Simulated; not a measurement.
# CdIn2Te4, ωPBEh: a self-consistent calculation at fixed positions

Program: an electronic-structure code (development build), plane waves with its own PAW datasets. The cell is strained, with displaced atoms. It was generated, and needn't be a real material.

## Input

Lengths are in Å, energies in eV and positions fractional. Keys for the starting density, mixing and convergence are left out.

```yaml
crystal:
  lattice:
    - [-0.008122, 6.152224, 0.056402]
    - [6.152711, -0.008122, 0.028716]
    - [3.043599, 3.01569, -6.213869]
  atoms:
    - { symbol: Cd, position: [0.989047, 0.004372, 0.993735] }
    - { symbol: In, position: [0.531635, 0.499876, 0.977735] }
    - { symbol: In, position: [0.768239, 0.244571, 0.497217] }
    - { symbol: Te, position: [0.355312, 0.387576, 0.746012] }
    - { symbol: Te, position: [0.612035, 0.167054, 0.228478] }
    - { symbol: Te, position: [0.887686, 0.873087, 0.72836] }
    - { symbol: Te, position: [0.121061, 0.633914, 0.254326] }
kpoints:
  mp_grid: { grid: [2, 2, 2], shift: [0, 0, 0] }
magnetization:
  spin_polarized: false
scf:
  occupations: { method: cold, width: 0.0737 }
hamiltonian:
  pseudopotentials: { kind: paw }
  xc: wpbeh
basis:
  ecutwfc: 420
```

## Result

The hybrid ran on the mesh above. Its free energy and density were then corrected to a 3×3×3 mesh, by adding the change that a PBE run showed between the two meshes.

- Free energy: -47378.2115 eV per cell, -6768.3159 eV per atom (its zero depends on the PAW datasets)
- Valence electrons: 110
- k-points at the start of the run: 8
- Spin: not polarised

Electrons near each atom are the smooth valence density's integral over a sphere (radii in Å: Cd 1.40, In 1.40, Te 1.40). The spheres may overlap, only waves up to 11 Å⁻¹ are summed, and the values aren't ionic charges.

| Atom | Electrons |
|---|---|
| Cd 1 | 18.84 |
| In 2 | 11.74 |
| In 3 | 11.56 |
| Te 4 | 14.19 |
| Te 5 | 14.36 |
| Te 6 | 14.28 |
| Te 7 | 14.18 |

Long-wave Fourier components of the smooth valence density, as its integral over the cell times exp(-iG·r), in electrons:

| h k l | d, Å | Re | Im |
|---|---|---|---|
| 0 0 1 | 6.255 | 17.1 | 2.00 |
| 1 0 0 | 5.561 | 9.60 | 11.4 |
| 0 1 0 | 5.541 | 4.01 | -11.8 |
| 0 1 1 | 5.501 | 4.16 | 7.78 |
| 1 0 1 | 5.481 | 4.17 | -5.27 |
| 1 -1 0 | 4.356 | 16.4 | -2.71 |
| 1 1 1 | 4.344 | 16.0 | -1.57 |
| 1 1 0 | 3.601 | 34.6 | 41.4 |
| 1 -1 -1 | 3.585 | 34.5 | -46.0 |
| 1 -1 1 | 3.564 | 23.4 | 42.0 |
| 1 1 2 | 3.536 | 35.0 | -40.4 |
| 1 0 -1 | 3.481 | 2.37 | -6.40 |
| 0 1 -1 | 3.467 | 8.13 | 5.01 |
| 0 1 2 | 3.437 | 8.75 | -12.6 |

This state isn't known to be the ground state.
